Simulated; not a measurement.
# Sb2Cl6, a composed functional: a self-consistent calculation at fixed positions

Program: an electronic-structure code (development build), plane waves with its own PAW datasets. The cell is a known structure type with other elements put in, then strained and with its atoms displaced. It was generated, and needn't be a real material.

## Input

Lengths are in Å, energies in eV and positions fractional. Keys for the starting density, mixing and convergence are left out.

```yaml
crystal:
  lattice:
    - [3.327035, 5.695202, -0.044763]
    - [-3.300796, 5.680053, -0.054557]
    - [0.000376, -3.845159, 6.158126]
  atoms:
    - { symbol: Sb, position: [0.168655, 0.18988, 0.528867] }
    - { symbol: Sb, position: [0.833326, 0.80616, 0.427291] }
    - { symbol: Cl, position: [0.427959, 0.072962, 0.229007] }
    - { symbol: Cl, position: [0.725058, 0.413608, 0.244776] }
    - { symbol: Cl, position: [0.087712, 0.710454, 0.232876] }
    - { symbol: Cl, position: [0.586416, 0.906737, 0.732058] }
    - { symbol: Cl, position: [0.263015, 0.582675, 0.749166] }
    - { symbol: Cl, position: [0.906218, 0.274941, 0.752107] }
kpoints:
  mp_grid: { grid: [4, 4, 3], shift: [0.0, 0.5, 0.5] }
magnetization:
  spin_polarized: false
scf:
  occupations: { method: methfessel_paxton, width: 0.0382 }
  lower_state_search: "off"
hamiltonian:
  pseudopotentials: { kind: paw }
  xc: { exchange: { b88: 0.19, rpbe: 0.81 }, correlation: pbe }
basis:
  ecutwfc: 420
```

## Result

- Free energy: -19496.6187 eV per cell, -2437.0773 eV per atom (its zero depends on the PAW datasets)
- Energy extrapolated to zero smearing: -19496.6187 eV per cell
- Valence electrons: 72
- k-points at the start of the run: 24
- Spin: not polarised

Electrons near each atom are the smooth valence density's integral over a sphere (radii in Å: Sb 1.40, Cl 1.28). The spheres may overlap, only waves up to 11 Å⁻¹ are summed, and the values aren't ionic charges.

| Atom | Electrons |
|---|---|
| Sb 1 | 12.75 |
| Sb 2 | 12.88 |
| Cl 3 | 6.18 |
| Cl 4 | 6.18 |
| Cl 5 | 6.24 |
| Cl 6 | 6.17 |
| Cl 7 | 6.17 |
| Cl 8 | 6.16 |

Long-wave Fourier components of the smooth valence density, as the integral over the cell of the density times exp(-iG·r), in electrons:

| h k l | d, Å | Re | Im |
|---|---|---|---|
| 0 0 1 | 6.124 | -22.8 | -3.14 |
| 1 0 0 | 5.468 | 10.2 | 0.58 |
| 1 1 -1 | 5.460 | 7.09 | -1.01 |
| 0 1 0 | 5.439 | 6.46 | 0.51 |
| 1 0 -1 | 4.880 | -16.4 | 1.22 |
| 0 1 -1 | 4.878 | -14.4 | 1.42 |
| 1 1 0 | 4.798 | -15.0 | 0.26 |
| 1 1 -2 | 3.604 | -1.57 | -1.57 |
| 1 0 1 | 3.575 | -3.68 | -0.66 |
| 0 1 1 | 3.561 | -1.19 | -0.33 |
| 1 -1 0 | 3.314 | 5.74 | 0.17 |
| 2 1 -1 | 3.297 | 5.20 | -2.53 |
| 1 2 -1 | 3.284 | 9.61 | -2.30 |
| 0 1 -2 | 3.107 | 15.4 | -2.98 |

This state isn't known to be the ground state.
